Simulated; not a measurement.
# Te2SrSb2, a composed functional: a self-consistent calculation at fixed positions

Program: an electronic-structure code (development build), plane waves with its own PAW datasets. The cell is a crystal's, with a point defect. It was generated, and needn't be a real material.

## Input

Lengths are in Å, energies in eV and positions fractional. Keys for the starting density, mixing and convergence are left out.

```yaml
crystal:
  lattice:
    - [2.473246, 4.278345, -0.023935]
    - [-2.540662, 4.317268, -0.019038]
    - [-0.009115, -0.04618, 9.637427]
  atoms:
    - { symbol: Te, position: [0.016317, 0.00017, 0.999165] }
    - { symbol: Te, position: [0.987587, 0.996259, 0.500741] }
    - { symbol: Sr, position: [0.320997, 0.347615, 0.253488] }
    - { symbol: Sb, position: [0.341667, 0.345523, 0.736388] }
    - { symbol: Sb, position: [0.692799, 0.654753, 0.258605] }
kpoints:
  mp_grid: { grid: [4, 4, 2], shift: [0.0, 0.0, 0.5] }
magnetization:
  spin_polarized: false
scf:
  occupations: { method: fermi_dirac, width: 0.011 }
  lower_state_search: "off"
hamiltonian:
  pseudopotentials: { kind: paw }
  xc: { exchange: r2scan, correlation: pbe }
basis:
  ecutwfc: 500
```

## Result

- Free energy: -30538.8273 eV per cell, -6107.7655 eV per atom (its zero depends on the PAW datasets)
- Energy extrapolated to zero smearing: -30538.8266 eV per cell
- Valence electrons: 72
- k-points at the start of the run: 16
- Spin: not polarised

Electrons near each atom are the smooth valence density's integral over a sphere (radii in Å: Te 1.40, Sr 1.40, Sb 1.40). The spheres may overlap, only waves up to 11 Å⁻¹ are summed, and the values aren't ionic charges.

| Atom | Electrons |
|---|---|
| Te 1 | 13.88 |
| Te 2 | 13.87 |
| Sr 3 | 8.18 |
| Sb 4 | 12.64 |
| Sb 5 | 13.15 |

Long-wave Fourier components of the smooth valence density, as its integral over the cell times exp(-iG·r), in electrons:

| h k l | d, Å | Re | Im |
|---|---|---|---|
| 0 0 1 | 9.637 | -2.12 | -8.96 |
| 0 0 2 | 4.819 | -5.01 | -0.37 |
| 0 1 0 | 4.360 | 7.78 | -4.82 |
| 1 0 0 | 4.301 | 11.2 | -4.79 |
| 1 1 0 | 4.297 | 10.0 | 6.52 |
| 0 1 -1 | 3.977 | -11.8 | -3.60 |
| 0 1 1 | 3.968 | 13.7 | 3.79 |
| 1 1 -1 | 3.939 | 14.0 | -8.00 |
| 1 0 -1 | 3.938 | -12.7 | -2.43 |
| 1 0 1 | 3.918 | 14.2 | -1.01 |
| 1 1 1 | 3.910 | -12.5 | 2.36 |
| 0 1 -2 | 3.238 | 35.2 | 3.97 |
| 0 1 2 | 3.228 | 31.2 | 4.32 |
| 1 1 -2 | 3.223 | 28.9 | -5.11 |

This state isn't known to be the ground state.
